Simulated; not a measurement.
# In5CoSe, revPBE with spin-orbit coupling: a self-consistent calculation at fixed positions

Program: an electronic-structure code (development build), plane waves with its own PAW datasets. The cell is a known structure type with other elements put in, at an estimated volume. It was generated, and needn't be a real material.

## Input

Lengths are in Å, energies in eV and positions fractional. Keys for the starting density, mixing and convergence are left out.

```yaml
crystal:
  lattice:
    - [4.56081639, 0.0, 0.0]
    - [0.0, 4.56081639, 0.0]
    - [0.0, 0.0, 7.43351888]
  atoms:
    - { symbol: In, position: [0.0, 0.5, 0.3051] }
    - { symbol: In, position: [0.5, 0.0, 0.3051] }
    - { symbol: In, position: [0.0, 0.5, 0.6949] }
    - { symbol: In, position: [0.5, 0.0, 0.6949] }
    - { symbol: Co, position: [0.0, 0.0, 0.5], spin: 3, spin_axis: [1.0, 0.0, 0.0] }
    - { symbol: In, position: [0.5, 0.5, 0.0] }
    - { symbol: Se, position: [0.0, 0.0, 0.0] }
kpoints:
  mp_grid: { grid: [4, 4, 3], shift: [0.5, 0.5, 0.0] }
magnetization:
  noncollinear: true
  spin_orbit: true
scf:
  occupations: { method: fermi_dirac }
hamiltonian:
  pseudopotentials: { kind: paw_fr }
  xc: revpbe
basis:
  ecutwfc: 420
```

## Result

- Free energy: -38631.2302 eV per cell, -5518.7472 eV per atom (its zero depends on the PAW datasets)
- Energy extrapolated to zero smearing: -38631.1620 eV per cell
- Valence electrons: 98
- k-points at the start of the run: 8
- Spin: spinor wavefunctions
- Total spin moment of the cell: about (0.5, 0.0, 0.0) μB

Electrons near each atom are the smooth valence density's integral over a sphere (radii in Å: In 1.40, Co 1.39, Se 1.40). The spheres may overlap, only waves up to 11 Å⁻¹ are summed, and the values aren't ionic charges. The spin moments are the program's own, under a smooth weight round each atom that overlaps its neighbours', so an atom can show some of a neighbour's spin and they needn't add up to the total.

| Atom | Electrons | Spin moment (x, y, z), μB |
|---|---|---|
| In 1 | 11.47 | 0.00, 0.00, 0.00 |
| In 2 | 11.47 | 0.00, 0.00, 0.00 |
| In 3 | 11.47 | 0.00, 0.00, 0.00 |
| In 4 | 11.47 | 0.00, 0.00, 0.00 |
| Co 5 | 16.65 | 0.46, 0.00, 0.00 |
| In 6 | 11.40 | 0.00, 0.00, 0.00 |
| Se 7 | 14.87 | 0.01, 0.00, 0.00 |

Long-wave Fourier components of the smooth valence density, as its integral over the cell times exp(-iG·r), in electrons:

| h k l | d, Å | Re | Im |
|---|---|---|---|
| 0 0 1 | 7.434 | -5.44 | 0.00 |
| 0 1 0 | 4.561 | 18.3 | 0.00 |
| 1 0 0 | 4.561 | 18.3 | 0.00 |
| 0 1 1 | 3.887 | -10.7 | 0.00 |
| 0 1 -1 | 3.887 | -10.7 | 0.00 |
| 1 0 1 | 3.887 | -10.7 | 0.00 |
| 1 0 -1 | 3.887 | -10.7 | 0.00 |
| 0 0 2 | 3.717 | 7.71 | 0.00 |
| 1 1 0 | 3.225 | 0.51 | 0.00 |
| 1 -1 0 | 3.225 | 0.51 | 0.00 |
| 1 1 1 | 2.959 | 15.8 | 0.00 |
| 1 1 -1 | 2.959 | 15.8 | 0.00 |
| 1 -1 1 | 2.959 | 15.8 | 0.00 |
| 1 -1 -1 | 2.959 | 15.8 | 0.00 |

This state isn't known to be the ground state.
